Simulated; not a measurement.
# F10Hg2B2, r2SCAN: a self-consistent calculation at fixed positions

Program: an electronic-structure code (development build), plane waves with its own PAW datasets. The cell is a known structure type with other elements put in, then strained and with its atoms displaced. It was generated, and needn't be a real material.

## Input

Lengths are in Å, energies in eV and positions fractional. Keys for the starting density, mixing and convergence are left out.

```yaml
crystal:
  lattice:
    - [6.985158, -0.003227, -0.000305]
    - [-0.003227, 6.984777, 0.001238]
    - [-0.000182, 0.000742, 4.181033]
  atoms:
    - { symbol: F, position: [0.304874, 0.591903, 0.221294] }
    - { symbol: F, position: [0.893573, 0.307725, 0.174595] }
    - { symbol: F, position: [0.181736, 0.894489, 0.202225] }
    - { symbol: F, position: [0.568507, 0.1932, 0.198936] }
    - { symbol: F, position: [0.688021, 0.423312, 0.828566] }
    - { symbol: F, position: [0.089804, 0.704308, 0.782558] }
    - { symbol: F, position: [0.836955, 0.085429, 0.791359] }
    - { symbol: F, position: [0.404033, 0.81333, 0.827002] }
    - { symbol: F, position: [0.254298, 0.241343, 0.670016] }
    - { symbol: F, position: [0.773574, 0.73967, 0.295916] }
    - { symbol: Hg, position: [0.232546, 0.264882, 0.191305] }
    - { symbol: Hg, position: [0.755347, 0.75144, 0.803717] }
    - { symbol: B, position: [0.270979, 0.76244, 0.015561] }
    - { symbol: B, position: [0.740184, 0.256416, 0.0079] }
kpoints:
  mp_grid: { grid: [3, 3, 4], shift: [0.0, 0.0, 0.5] }
magnetization:
  spin_polarized: false
scf:
  occupations: { method: methfessel_paxton, width: 0.1326 }
  lower_state_search: "off"
hamiltonian:
  pseudopotentials: { kind: paw }
  xc: r2scan
basis:
  ecutwfc: 500
```

## Result

- Free energy: -36069.4421 eV per cell, -2576.3887 eV per atom (its zero depends on the PAW datasets)
- Energy extrapolated to zero smearing: -36069.4421 eV per cell
- Valence electrons: 116
- k-points at the start of the run: 18
- Spin: not polarised

Electrons near each atom are the smooth valence density's integral over a sphere (radii in Å: F 0.96, Hg 1.40, B 1.15). The spheres may overlap, only waves up to 11 Å⁻¹ are summed, and the values aren't ionic charges.

| Atom | Electrons |
|---|---|
| F 1 | 6.80 |
| F 2 | 6.91 |
| F 3 | 6.87 |
| F 4 | 6.78 |
| F 5 | 6.84 |
| F 6 | 6.75 |
| F 7 | 6.72 |
| F 8 | 6.93 |
| F 9 | 6.72 |
| F 10 | 6.72 |
| Hg 11 | 18.38 |
| Hg 12 | 18.40 |
| B 13 | 5.89 |
| B 14 | 5.08 |

Long-wave Fourier components of the smooth valence density, as its integral over the cell times exp(-iG·r), in electrons:

| h k l | d, Å | Re | Im |
|---|---|---|---|
| 1 0 0 | 6.985 | 3.81 | -0.88 |
| 0 1 0 | 6.985 | -1.33 | 1.47 |
| 1 -1 0 | 4.941 | 17.4 | -1.15 |
| 1 1 0 | 4.937 | -14.7 | 0.56 |
| 0 0 1 | 4.181 | 25.3 | -0.93 |
| 0 1 1 | 3.588 | -24.7 | 2.82 |
| 1 0 -1 | 3.588 | 23.7 | 2.08 |
| 1 0 1 | 3.587 | -24.6 | 2.64 |
| 0 1 -1 | 3.587 | 23.3 | -3.21 |
| 2 0 0 | 3.493 | -46.8 | 1.87 |
| 0 2 0 | 3.492 | -49.5 | 2.70 |
| 1 -1 -1 | 3.192 | -6.35 | -1.82 |
| 1 -1 1 | 3.191 | -3.54 | 2.26 |
| 1 1 1 | 3.191 | 6.30 | -3.35 |

This state isn't known to be the ground state.
